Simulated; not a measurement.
# NCd4As3, r2SCAN: a self-consistent calculation at fixed positions

Program: an electronic-structure code (development build), plane waves with its own PAW datasets. The cell is a known structure type with other elements put in, at an estimated volume, with no exact symmetry. It was generated, and needn't be a real material.

## Input

Lengths are in Å, energies in eV and positions fractional. Keys for the starting density, mixing and convergence are left out.

```yaml
crystal:
  lattice:
    - [4.01447924, 0.01788185, 0.0272875]
    - [-1.99175292, 3.59379514, -0.01242794]
    - [-1.9269857, 1.19583391, 11.1808236]
  atoms:
    - { symbol: "N", position: [0.521127, 0.48331, 0.495989] }
    - { symbol: Cd, position: [0.139189, 0.948114, 0.254542] }
    - { symbol: Cd, position: [0.982254, 0.114448, 0.748719] }
    - { symbol: Cd, position: [0.272177, 0.696638, 0.91211] }
    - { symbol: Cd, position: [0.695898, 0.278793, 0.096297] }
    - { symbol: As, position: [0.225472, 0.802903, 0.692342] }
    - { symbol: As, position: [0.811827, 0.254696, 0.31222] }
    - { symbol: As, position: [0.042294, 0.045687, 0.998502] }
kpoints:
  mp_grid: { grid: [5, 5, 2], shift: [0.5, 0.0, 0.0] }
magnetization:
  spin_polarized: false
scf:
  occupations: { method: methfessel_paxton, width: 0.0563 }
  lower_state_search: "off"
hamiltonian:
  pseudopotentials: { kind: paw }
  xc: r2scan
basis:
  ecutwfc: 500
```

## Result

- Free energy: -48040.7472 eV per cell, -6005.0934 eV per atom (its zero depends on the PAW datasets)
- Energy extrapolated to zero smearing: -48040.7473 eV per cell
- Valence electrons: 130
- k-points at the start of the run: 26
- Spin: not polarised

Electrons near each atom are the smooth valence density's integral over a sphere (radii in Å: N 1.02, Cd 1.40, As 1.40). The spheres may overlap, only waves up to 11 Å⁻¹ are summed, and the values aren't ionic charges.

| Atom | Electrons |
|---|---|
| N 1 | 4.10 |
| Cd 2 | 19.10 |
| Cd 3 | 19.20 |
| Cd 4 | 19.15 |
| Cd 5 | 19.13 |
| As 6 | 14.44 |
| As 7 | 14.31 |
| As 8 | 14.61 |

Long-wave Fourier components of the smooth valence density, as its integral over the cell times exp(-iG·r), in electrons:

| h k l | d, Å | Re | Im |
|---|---|---|---|
| 0 0 1 | 11.193 | 30.5 | -0.68 |
| 0 0 2 | 5.597 | -22.5 | 0.98 |
| 0 0 3 | 3.731 | 24.8 | -0.49 |
| 0 1 0 | 3.582 | 28.2 | -9.78 |
| 0 1 1 | 3.523 | -14.8 | -2.46 |
| 1 0 0 | 3.505 | 30.1 | -13.5 |
| 1 -1 -1 | 3.471 | 16.9 | -3.99 |
| 1 0 -1 | 3.437 | -16.2 | -8.87 |
| 1 -1 0 | 3.428 | -15.9 | -5.32 |
| 0 1 -1 | 3.310 | 26.6 | -2.32 |
| 1 0 1 | 3.260 | 27.2 | 0.67 |
| 1 -1 -2 | 3.212 | 20.6 | 3.66 |
| 0 1 2 | 3.175 | -33.3 | -1.15 |
| 1 -1 1 | 3.114 | -28.8 | 6.43 |

This state isn't known to be the ground state.
